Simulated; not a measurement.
# CeEu, PBE with spin-orbit coupling: a self-consistent calculation at fixed positions

Program: an electronic-structure code (development build), plane waves with its own PAW datasets. The cell is a known structure type with other elements put in, at an estimated volume. It was generated, and needn't be a real material.

## Input

Lengths are in Å, energies in eV and positions fractional. Keys for the starting density, mixing and convergence are left out.

```yaml
crystal:
  lattice:
    - [0.0, 3.497295, 3.497295]
    - [3.497295, 0.0, 3.497295]
    - [3.497295, 3.497295, 0.0]
  atoms:
    - { symbol: Ce, position: [0.0, 0.0, 0.0], spin: 0.92, spin_axis: [0.0, 0.0, 1.0] }
    - { symbol: Eu, position: [0.5, 0.5, 0.5], spin: 6.44, spin_axis: [0.58442, 0.0, 0.81145] }
kpoints:
  mp_grid: { grid: [5, 5, 5], shift: [0.0, 0.0, 0.0] }
magnetization:
  noncollinear: true
  spin_orbit: true
scf:
  occupations: { method: fermi_dirac, width: 0.0691 }
hamiltonian:
  pseudopotentials: { kind: paw_fr }
  xc: pbe
basis:
  ecutwfc: 420
```

## Result

The moments were held by a constraint that the input above leaves out: spin_locking {"lock_directions": true}.

- Free energy: -15355.8105 eV per cell, -7677.9053 eV per atom (its zero depends on the PAW datasets)
- Energy extrapolated to zero smearing: -15355.7324 eV per cell
- Valence electrons: 29
- k-points at the start of the run: 39
- Spin: spinor wavefunctions
- Total spin moment of the cell: about (4.2, 0.0, 7.5) μB

Electrons near each atom are the smooth valence density's integral over a sphere (radii in Å: Ce 1.40, Eu 1.40). The spheres may overlap, only waves up to 11 Å⁻¹ are summed, and the values aren't ionic charges. The spin moments are the program's own, under a smooth weight round each atom that overlaps its neighbours', so an atom can show some of a neighbour's spin and they needn't add up to the total.

| Atom | Electrons | Spin moment (x, y, z), μB |
|---|---|---|
| Ce 1 | 9.33 | -0.04, 0.00, 1.07 |
| Eu 2 | 14.82 | 3.80, 0.00, 5.21 |

Long-wave Fourier components of the smooth valence density, as its integral over the cell times exp(-iG·r), in electrons:

| h k l | d, Å | Re | Im |
|---|---|---|---|
| 0 0 1 | 4.038 | -5.23 | 0.00 |
| 0 1 0 | 4.038 | -5.23 | 0.00 |
| 1 0 0 | 4.038 | -5.23 | 0.00 |
| 1 1 1 | 4.038 | -5.23 | 0.00 |
| 0 1 1 | 3.497 | 16.5 | 0.00 |
| 1 0 1 | 3.497 | 16.5 | 0.00 |
| 1 1 0 | 3.497 | 16.5 | 0.00 |
| 0 1 -1 | 2.473 | 11.3 | 0.00 |
| 1 0 -1 | 2.473 | 11.3 | 0.00 |
| 1 1 2 | 2.473 | 11.3 | 0.00 |
| 1 2 1 | 2.473 | 11.3 | 0.00 |
| 1 -1 0 | 2.473 | 11.3 | 0.00 |
| 2 1 1 | 2.473 | 11.3 | 0.00 |
| 0 1 2 | 2.109 | -4.55 | 0.00 |

An open f shell has many self-consistent states, and a run often ends in a higher one.
